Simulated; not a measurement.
# Ga2CaAl2, a composed functional: a self-consistent calculation at fixed positions

Program: an electronic-structure code (development build), plane waves with its own PAW datasets. The cell is strained, with displaced atoms. It was generated, and needn't be a real material.

## Input

Lengths are in Å, energies in eV and positions fractional. Keys for the starting density, mixing and convergence are left out.

```yaml
crystal:
  lattice:
    - [0.01502, 4.211228, -0.000927]
    - [4.216966, 0.01502, 0.005406]
    - [2.109034, 2.114318, -5.270045]
  atoms:
    - { symbol: Ga, position: [0.4122, 0.419134, 0.204577] }
    - { symbol: Ga, position: [0.611788, 0.594633, 0.775865] }
    - { symbol: Ca, position: [0.958692, 0.989093, 0.023854] }
    - { symbol: Al, position: [0.758463, 0.232832, 0.520353] }
    - { symbol: Al, position: [0.262925, 0.75853, 0.497617] }
kpoints:
  mp_grid: { grid: [5, 5, 4], shift: [0.0, 0.5, 0.0] }
magnetization:
  spin_polarized: false
scf:
  occupations: { method: fermi_dirac, width: 0.0109 }
  lower_state_search: "off"
hamiltonian:
  pseudopotentials: { kind: paw }
  xc: { exchange: { rpbe: 0.75, slater: 0.25 }, correlation: pbe }
basis:
  ecutwfc: 420
```

## Result

- Free energy: -10384.8129 eV per cell, -2076.9626 eV per atom (its zero depends on the PAW datasets)
- Energy extrapolated to zero smearing: -10384.8126 eV per cell
- Valence electrons: 42
- k-points at the start of the run: 51
- Spin: not polarised

Electrons near each atom are the smooth valence density's integral over a sphere (radii in Å: Ga 1.40, Ca 1.40, Al 1.40). The spheres may overlap, only waves up to 11 Å⁻¹ are summed, and the values aren't ionic charges.

| Atom | Electrons |
|---|---|
| Ga 1 | 12.38 |
| Ga 2 | 12.47 |
| Ca 3 | 8.50 |
| Al 4 | 2.19 |
| Al 5 | 2.22 |

Long-wave Fourier components of the smooth valence density, as its integral over the cell times exp(-iG·r), in electrons:

| h k l | d, Å | Re | Im |
|---|---|---|---|
| 0 0 1 | 5.272 | 9.32 | -0.69 |
| 0 1 0 | 3.919 | -10.7 | 1.24 |
| 0 1 1 | 3.912 | -7.72 | -0.82 |
| 1 0 1 | 3.911 | -8.93 | 1.00 |
| 1 0 0 | 3.910 | -10.2 | 3.03 |
| 1 1 1 | 2.990 | 22.4 | 0.08 |
| 1 -1 0 | 2.969 | 22.5 | 0.58 |
| 0 1 -1 | 2.703 | 10.4 | 0.53 |
| 1 0 2 | 2.699 | 13.3 | 0.17 |
| 1 0 -1 | 2.698 | 11.4 | 1.12 |
| 0 1 2 | 2.696 | 14.2 | -0.43 |
| 0 0 2 | 2.636 | -9.96 | -3.39 |
| 1 1 0 | 2.603 | 11.4 | 0.78 |
| 1 1 2 | 2.599 | 6.16 | 0.09 |

This state isn't known to be the ground state.
